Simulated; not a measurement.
# Bi2Ag2K4, PBEsol: a self-consistent calculation at fixed positions

Program: an electronic-structure code (development build), plane waves with its own PAW datasets. The cell is a known structure type with other elements put in, at an estimated volume, with no exact symmetry. It was generated, and needn't be a real material.

## Input

Lengths are in Å, energies in eV and positions fractional. Keys for the starting density, mixing and convergence are left out.

```yaml
crystal:
  lattice:
    - [5.29989322, 4.0380016, 0.14770331]
    - [5.29678118, -4.03408057, 0.13065109]
    - [-0.16685407, -0.01288034, -6.36574171]
  atoms:
    - { symbol: Bi, position: [0.227603, 0.80202, 0.763752] }
    - { symbol: Bi, position: [0.761171, 0.251383, 0.259176] }
    - { symbol: Ag, position: [0.491802, 0.47911, 0.020122] }
    - { symbol: Ag, position: [0.511581, 0.48523, 0.508277] }
    - { symbol: K, position: [0.659587, 0.972434, 0.730616] }
    - { symbol: K, position: [0.310621, 0.037203, 0.203776] }
    - { symbol: K, position: [0.933846, 0.696328, 0.277507] }
    - { symbol: K, position: [0.0291, 0.321855, 0.798081] }
kpoints:
  mp_grid: { grid: [3, 3, 3], shift: [0.5, 0.5, 0.5] }
magnetization:
  spin_polarized: false
scf:
  occupations: { method: fermi_dirac, width: 0.03 }
  lower_state_search: "off"
hamiltonian:
  pseudopotentials: { kind: paw }
  xc: pbesol
basis:
  ecutwfc: 420
```

## Result

- Free energy: -45594.3320 eV per cell, -5699.2915 eV per atom (its zero depends on the PAW datasets)
- Energy extrapolated to zero smearing: -45594.3320 eV per cell
- Valence electrons: 104
- k-points at the start of the run: 14
- Spin: not polarised

Electrons near each atom are the smooth valence density's integral over a sphere (radii in Å: Bi 1.40, Ag 1.40, K 1.40). The spheres may overlap, only waves up to 11 Å⁻¹ are summed, and the values aren't ionic charges.

| Atom | Electrons |
|---|---|
| Bi 1 | 12.95 |
| Bi 2 | 13.11 |
| Ag 3 | 18.10 |
| Ag 4 | 18.09 |
| K 5 | 7.85 |
| K 6 | 7.86 |
| K 7 | 7.84 |
| K 8 | 7.84 |

Long-wave Fourier components of the smooth valence density, as the integral over the cell of the density times exp(-iG·r), in electrons:

| h k l | d, Å | Re | Im |
|---|---|---|---|
| 1 0 0 | 6.421 | -24.2 | 1.46 |
| 0 1 0 | 6.417 | -21.2 | -4.62 |
| 0 0 1 | 6.359 | 2.46 | -1.23 |
| 1 1 0 | 5.293 | 38.8 | -0.94 |
| 1 0 -1 | 4.599 | -13.7 | -7.86 |
| 0 1 -1 | 4.583 | 13.8 | -7.02 |
| 0 1 1 | 4.454 | -11.4 | 2.04 |
| 1 0 1 | 4.441 | 14.9 | -5.75 |
| 1 1 -1 | 4.177 | -2.24 | -0.74 |
| 1 -1 0 | 4.036 | 5.53 | -8.37 |
| 1 1 1 | 3.967 | 0.30 | -3.31 |
| 1 -1 -1 | 3.414 | 15.8 | 4.41 |
| 1 -1 1 | 3.401 | -17.0 | -2.13 |
| 2 1 0 | 3.234 | -38.4 | -4.64 |

This state isn't known to be the ground state.
